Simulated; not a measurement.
# Nd2Co2SiC, r2SCAN +U: a self-consistent calculation at fixed positions

Program: an electronic-structure code (development build), plane waves with its own PAW datasets. The cell is strained, with displaced atoms. It was generated, and needn't be a real material.

## Input

Lengths are in Å, energies in eV and positions fractional. Keys for the starting density, mixing and convergence are left out.

```yaml
crystal:
  lattice:
    - [-1.929678, 3.011786, 4.319685]
    - [4.018951, 0.009245, 0.064981]
    - [1.943841, 3.054961, -4.342909]
  atoms:
    - { symbol: Nd, position: [0.328946, 0.828742, 0.693772] }
    - { symbol: Nd, position: [0.712495, 0.254562, 0.228457] }
    - { symbol: Co, position: [0.822444, 0.511532, 0.816215] }
    - { symbol: Co, position: [0.24081, 0.49054, 0.219137] }
    - { symbol: Si, position: [0.014443, 0.005377, 0.962304] }
    - { symbol: C, position: [0.501851, 0.544062, 0.508271] }
kpoints:
  mp_grid: { grid: [4, 5, 4], shift: [0.0, 0.0, 0.5] }
magnetization:
  spin_polarized: false
scf:
  occupations: { method: fermi_dirac, width: 0.0203 }
hamiltonian:
  pseudopotentials: { kind: paw }
  xc: r2scan
  hubbard:
    projectors: all-electron-ortho-atomic
    sites:
      - { species: Co, l: d, u_eff: 1.98 }
      - { species: Nd, l: f, u_eff: 2.95 }
basis:
  ecutwfc: 500
```

## Result

- Free energy: -25834.3206 eV per cell, -4305.7201 eV per atom (its zero depends on the PAW datasets)
- Energy extrapolated to zero smearing: -25834.3143 eV per cell
- Valence electrons: 70
- k-points at the start of the run: 40
- Spin: not polarised

Electrons near each atom are the smooth valence density's integral over a sphere (radii in Å: Nd 1.40, Co 1.39, Si 1.40, C 1.06). The spheres may overlap, only waves up to 11 Å⁻¹ are summed, and the values aren't ionic charges.

| Atom | Electrons |
|---|---|
| Nd 1 | 11.63 |
| Nd 2 | 11.66 |
| Co 3 | 17.42 |
| Co 4 | 17.42 |
| Si 5 | 3.58 |
| C 6 | 3.96 |

Eigenvalues of the Hubbard occupation matrices (for one spin):

- Nd 1 4f: 0.01 0.01 0.01 0.01 0.01 0.72 0.95
- Nd 2 4f: 0.01 0.01 0.02 0.02 0.02 0.67 0.98
- Co 3 3d: 0.74 0.77 0.80 0.81 0.88
- Co 4 3d: 0.69 0.76 0.77 0.87 0.87

Long-wave Fourier components of the smooth valence density, as its integral over the cell times exp(-iG·r), in electrons:

| h k l | d, Å | Re | Im |
|---|---|---|---|
| 0 0 1 | 4.999 | 6.12 | -0.75 |
| 1 0 0 | 4.963 | -0.50 | -0.78 |
| 1 0 -1 | 4.362 | 19.0 | 3.01 |
| 0 1 0 | 3.695 | -25.1 | -0.08 |
| 1 -1 -1 | 3.604 | -24.5 | 0.39 |
| 0 1 1 | 3.357 | -20.6 | 0.85 |
| 1 -1 0 | 3.342 | -15.6 | -0.35 |
| 1 0 1 | 3.033 | -4.20 | 8.17 |
| 0 1 -1 | 2.694 | 6.51 | -6.36 |
| 1 1 0 | 2.691 | 4.01 | -2.71 |
| 1 -1 -2 | 2.631 | 2.50 | -3.50 |
| 1 0 -2 | 2.630 | 11.6 | -3.80 |
| 2 0 -1 | 2.614 | 10.2 | -5.49 |
| 2 -1 -1 | 2.613 | 7.98 | -0.93 |

This state isn't known to be the ground state.
